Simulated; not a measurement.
# Na6N12P6, r2SCAN: a self-consistent calculation at fixed positions

Program: an electronic-structure code (development build), plane waves with its own PAW datasets. The cell is a slab in vacuum. It was generated, and needn't be a real material.

## Input

Lengths are in Å, energies in eV and positions fractional. Keys for the starting density, mixing and convergence are left out.

```yaml
crystal:
  lattice:
    - [4.983914, 0.0, 0.0]
    - [-0.140294, -4.989177, 0.0]
    - [0.0, 0.0, 27.29722932]
  atoms:
    - { symbol: Na, position: [0.85996, 0.113277, 0.40481375] }
    - { symbol: Na, position: [0.394314, 0.658062, 0.5421193] }
    - { symbol: Na, position: [0.886546, 0.080464, 0.66645011] }
    - { symbol: Na, position: [0.412185, 0.095289, 0.34450877] }
    - { symbol: Na, position: [0.897307, 0.650366, 0.47187627] }
    - { symbol: Na, position: [0.403865, 0.068744, 0.60216658] }
    - { symbol: "N", position: [0.899005, 0.250322, 0.31138691] }
    - { symbol: "N", position: [0.40916, 0.779765, 0.45268349] }
    - { symbol: "N", position: [0.935779, 0.261952, 0.59540987] }
    - { symbol: "N", position: [0.401524, 0.306337, 0.42406057] }
    - { symbol: "N", position: [0.919774, 0.775995, 0.5530258] }
    - { symbol: "N", position: [0.439011, 0.252549, 0.68861309] }
    - { symbol: "N", position: [0.55766, 0.654738, 0.3520419] }
    - { symbol: "N", position: [0.086741, 0.170403, 0.49026936] }
    - { symbol: "N", position: [0.54801, 0.662344, 0.61488779] }
    - { symbol: "N", position: [0.066188, 0.636694, 0.3768517] }
    - { symbol: "N", position: [0.534431, 0.243763, 0.51904856] }
    - { symbol: "N", position: [0.016607, 0.662614, 0.64700046] }
    - { symbol: P, position: [0.423422, 0.655485, 0.4004844] }
    - { symbol: P, position: [0.890805, 0.108248, 0.53011799] }
    - { symbol: P, position: [0.404816, 0.583479, 0.66524142] }
    - { symbol: P, position: [0.918337, 0.612138, 0.33248169] }
    - { symbol: P, position: [0.395102, 0.079881, 0.47618484] }
    - { symbol: P, position: [0.847529, 0.620735, 0.60705539] }
kpoints:
  mp_grid: { grid: [4, 4, 1], shift: [0.0, 0.5, 0.0] }
magnetization:
  spin_polarized: false
scf:
  occupations: { method: fermi_dirac }
  lower_state_search: "off"
hamiltonian:
  pseudopotentials: { kind: paw }
  xc: r2scan
efield:
  axis: 3
  dipole_correction: true
  amplitude: -0.197
basis:
  ecutwfc: 500
```

## Result

- Free energy: -18100.6838 eV per cell, -754.1952 eV per atom (its zero depends on the PAW datasets)
- Energy extrapolated to zero smearing: -18100.5620 eV per cell
- Valence electrons: 144
- k-points at the start of the run: 8
- Spin: not polarised

Electrons near each atom are the smooth valence density's integral over a sphere (radii in Å: Na 1.40, N 1.02, P 1.39). The spheres may overlap, only waves up to 11 Å⁻¹ are summed, and the values aren't ionic charges.

| Atom | Electrons |
|---|---|
| Na 1 | 8.31 |
| Na 2 | 8.58 |
| Na 3 | 8.50 |
| Na 4 | 8.38 |
| Na 5 | 8.38 |
| Na 6 | 8.46 |
| N 7 | 4.50 |
| N 8 | 5.42 |
| N 9 | 4.85 |
| N 10 | 4.99 |
| N 11 | 5.16 |
| N 12 | 4.62 |
| N 13 | 5.27 |
| N 14 | 5.50 |
| N 15 | 5.56 |
| N 16 | 5.37 |
| N 17 | 5.13 |
| N 18 | 5.39 |
| P 19 | 7.41 |
| P 20 | 6.56 |
| P 21 | 5.63 |
| P 22 | 6.30 |
| P 23 | 7.42 |
| P 24 | 8.40 |

Long-wave Fourier components of the smooth valence density, as its integral over the cell times exp(-iG·r), in electrons:

| h k l | d, Å | Re | Im |
|---|---|---|---|
| 0 0 1 | 27.297 | -109 | 2.60 |
| 0 0 2 | 13.649 | 33.7 | -3.17 |
| 0 0 3 | 9.099 | 22.2 | 1.80 |
| 0 0 4 | 6.824 | -27.8 | -0.34 |
| 0 0 5 | 5.459 | 1.97 | 0.02 |
| 0 1 0 | 4.989 | 4.97 | -1.50 |
| 1 0 0 | 4.982 | -3.24 | 2.59 |
| 0 1 1 | 4.908 | -4.23 | -0.85 |
| 0 1 -1 | 4.908 | -2.77 | -3.92 |
| 1 0 1 | 4.901 | 2.61 | -0.73 |
| 1 0 -1 | 4.901 | 3.18 | -0.61 |
| 0 1 2 | 4.686 | 2.26 | 6.84 |
| 0 1 -2 | 4.686 | -1.93 | 9.56 |
| 1 0 2 | 4.680 | 0.02 | -4.17 |

This state isn't known to be the ground state.
